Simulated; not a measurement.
# F6Ge2Cu2, PBE: a self-consistent calculation at fixed positions

Program: an electronic-structure code (development build), plane waves with its own PAW datasets. The cell is a known structure type with other elements put in, then strained and with its atoms displaced. It was generated, and needn't be a real material.

## Input

Lengths are in Å, energies in eV and positions fractional. Keys for the starting density, mixing and convergence are left out.

```yaml
crystal:
  lattice:
    - [5.175509, 0.102513, 0.069996]
    - [0.181534, 8.814392, 0.074427]
    - [0.042727, 0.025655, 3.15944]
  atoms:
    - { symbol: F, position: [0.828492, 0.154787, 0.477549] }
    - { symbol: F, position: [0.180003, 0.671575, 0.447111] }
    - { symbol: F, position: [0.299863, 0.006869, 0.966946] }
    - { symbol: F, position: [0.664269, 0.501589, 0.024954] }
    - { symbol: Ge, position: [0.072208, 0.002735, 0.433508] }
    - { symbol: Ge, position: [0.905884, 0.494207, 0.492158] }
    - { symbol: Cu, position: [0.501306, 0.264426, 0.987113] }
    - { symbol: Cu, position: [0.457225, 0.743271, 0.992817] }
    - { symbol: F, position: [0.826306, 0.853018, 0.548186] }
    - { symbol: F, position: [0.182005, 0.359867, 0.515954] }
kpoints:
  mp_grid: { grid: [4, 2, 6], shift: [0.5, 0.5, 0.5] }
magnetization:
  spin_polarized: false
scf:
  occupations: { method: fermi_dirac }
  lower_state_search: "off"
hamiltonian:
  pseudopotentials: { kind: paw }
  xc: pbe
basis:
  ecutwfc: 420
```

## Result

- Free energy: -26685.0701 eV per cell, -2668.5070 eV per atom (its zero depends on the PAW datasets)
- Energy extrapolated to zero smearing: -26685.0469 eV per cell
- Valence electrons: 108
- k-points at the start of the run: 24
- Spin: not polarised

Electrons near each atom are the smooth valence density's integral over a sphere (radii in Å: F 0.96, Ge 1.40, Cu 1.40). The spheres may overlap, only waves up to 11 Å⁻¹ are summed, and the values aren't ionic charges.

| Atom | Electrons |
|---|---|
| F 1 | 6.72 |
| F 2 | 6.66 |
| F 3 | 6.74 |
| F 4 | 6.72 |
| Ge 5 | 13.64 |
| Ge 6 | 13.17 |
| Cu 7 | 17.94 |
| Cu 8 | 18.01 |
| F 9 | 6.68 |
| F 10 | 6.71 |

Long-wave Fourier components of the smooth valence density, as its integral over the cell times exp(-iG·r), in electrons:

| h k l | d, Å | Re | Im |
|---|---|---|---|
| 0 1 0 | 8.808 | -2.00 | -0.24 |
| 1 0 0 | 5.171 | -6.90 | -3.90 |
| 1 1 0 | 4.539 | 9.88 | -9.26 |
| 0 2 0 | 4.404 | -6.49 | 2.49 |
| 1 -1 0 | 4.383 | -0.35 | -9.82 |
| 1 2 0 | 3.421 | 38.3 | 4.53 |
| 1 -2 0 | 3.288 | 39.1 | 5.84 |
| 0 0 1 | 3.158 | -0.02 | -2.67 |
| 0 1 1 | 2.988 | -0.90 | -0.21 |
| 0 1 -1 | 2.958 | -2.03 | 0.85 |
| 0 3 0 | 2.936 | 5.53 | -4.71 |
| 1 0 1 | 2.728 | -56.8 | -10.6 |
| 1 0 -1 | 2.664 | -53.4 | 0.20 |
| 1 1 1 | 2.632 | 3.18 | -15.6 |

This state isn't known to be the ground state.
